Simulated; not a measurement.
# Sr2V2Se6Na2CdPb, r2SCAN: a self-consistent calculation at fixed positions

Program: an electronic-structure code (development build), plane waves with its own PAW datasets. The cell is a stack of two films. It was generated, and needn't be a real material.

## Input

Lengths are in Å, energies in eV and positions fractional. Keys for the starting density, mixing and convergence are left out.

```yaml
crystal:
  lattice:
    - [7.325592, 0.034396, -0.040646]
    - [0.026466, 5.544512, 0.118814]
    - [-0.053185, 0.202045, 9.672622]
  atoms:
    - { symbol: Sr, position: [0.624781, 0.124007, 0.366547] }
    - { symbol: Sr, position: [0.100393, 0.597954, 0.164459] }
    - { symbol: V, position: [0.112993, 0.382674, 0.606212] }
    - { symbol: V, position: [0.131108, 0.888218, 0.589967] }
    - { symbol: Se, position: [0.363282, 0.62149, 0.48301] }
    - { symbol: Se, position: [0.110345, 0.105747, 0.383423] }
    - { symbol: Se, position: [0.87864, 0.633409, 0.499431] }
    - { symbol: Se, position: [0.3592, 0.113163, 0.073442] }
    - { symbol: Se, position: [0.609872, 0.639736, 0.158824] }
    - { symbol: Se, position: [0.845991, 0.142747, 0.054764] }
    - { symbol: Na, position: [0.980234, 0.193249, 0.850777] }
    - { symbol: Cd, position: [0.242874, 0.749288, 0.840809] }
    - { symbol: Pb, position: [0.47089, 0.23823, 0.818137] }
    - { symbol: Na, position: [0.708909, 0.703655, 0.82802] }
kpoints:
  mp_grid: { grid: [3, 3, 2], shift: [0.0, 0.5, 0.5] }
magnetization:
  spin_polarized: false
scf:
  occupations: { method: gaussian, width: 0.1132 }
  lower_state_search: "off"
hamiltonian:
  pseudopotentials: { kind: paw }
  xc: r2scan
basis:
  ecutwfc: 500
```

## Result

- Free energy: -68985.9397 eV per cell, -4927.5671 eV per atom (its zero depends on the PAW datasets)
- Energy extrapolated to zero smearing: -68985.8958 eV per cell
- Valence electrons: 194
- k-points at the start of the run: 9
- Spin: not polarised

Electrons near each atom are the smooth valence density's integral over a sphere (radii in Å: Sr 1.40, V 1.40, Se 1.40, Na 1.40, Cd 1.40, Pb 1.40). The spheres may overlap, only waves up to 11 Å⁻¹ are summed, and the values aren't ionic charges.

| Atom | Electrons |
|---|---|
| Sr 1 | 7.88 |
| Sr 2 | 7.89 |
| V 3 | 11.98 |
| V 4 | 12.20 |
| Se 5 | 15.04 |
| Se 6 | 15.11 |
| Se 7 | 15.09 |
| Se 8 | 14.91 |
| Se 9 | 14.80 |
| Se 10 | 14.97 |
| Na 11 | 8.64 |
| Cd 12 | 18.72 |
| Pb 13 | 11.98 |
| Na 14 | 8.16 |

Long-wave Fourier components of the smooth valence density, as its integral over the cell times exp(-iG·r), in electrons:

| h k l | d, Å | Re | Im |
|---|---|---|---|
| 0 0 1 | 9.666 | -1.97 | 5.28 |
| 1 0 0 | 7.325 | 12.7 | -27.3 |
| 1 0 -1 | 5.870 | -40.7 | 7.28 |
| 1 0 1 | 5.806 | -4.68 | 22.0 |
| 0 1 0 | 5.541 | 2.73 | 7.26 |
| 0 1 1 | 4.897 | 9.75 | -21.5 |
| 0 0 2 | 4.833 | 23.9 | 2.19 |
| 0 1 -1 | 4.721 | 25.4 | -12.1 |
| 1 1 0 | 4.440 | 11.9 | -14.4 |
| 1 -1 0 | 4.398 | 2.99 | -1.93 |
| 1 1 1 | 4.077 | -5.94 | 5.11 |
| 1 -1 -1 | 4.066 | -12.4 | 15.6 |
| 1 0 -2 | 4.055 | 9.55 | 1.72 |
| 1 0 2 | 4.013 | 19.5 | -6.49 |

This state isn't known to be the ground state.
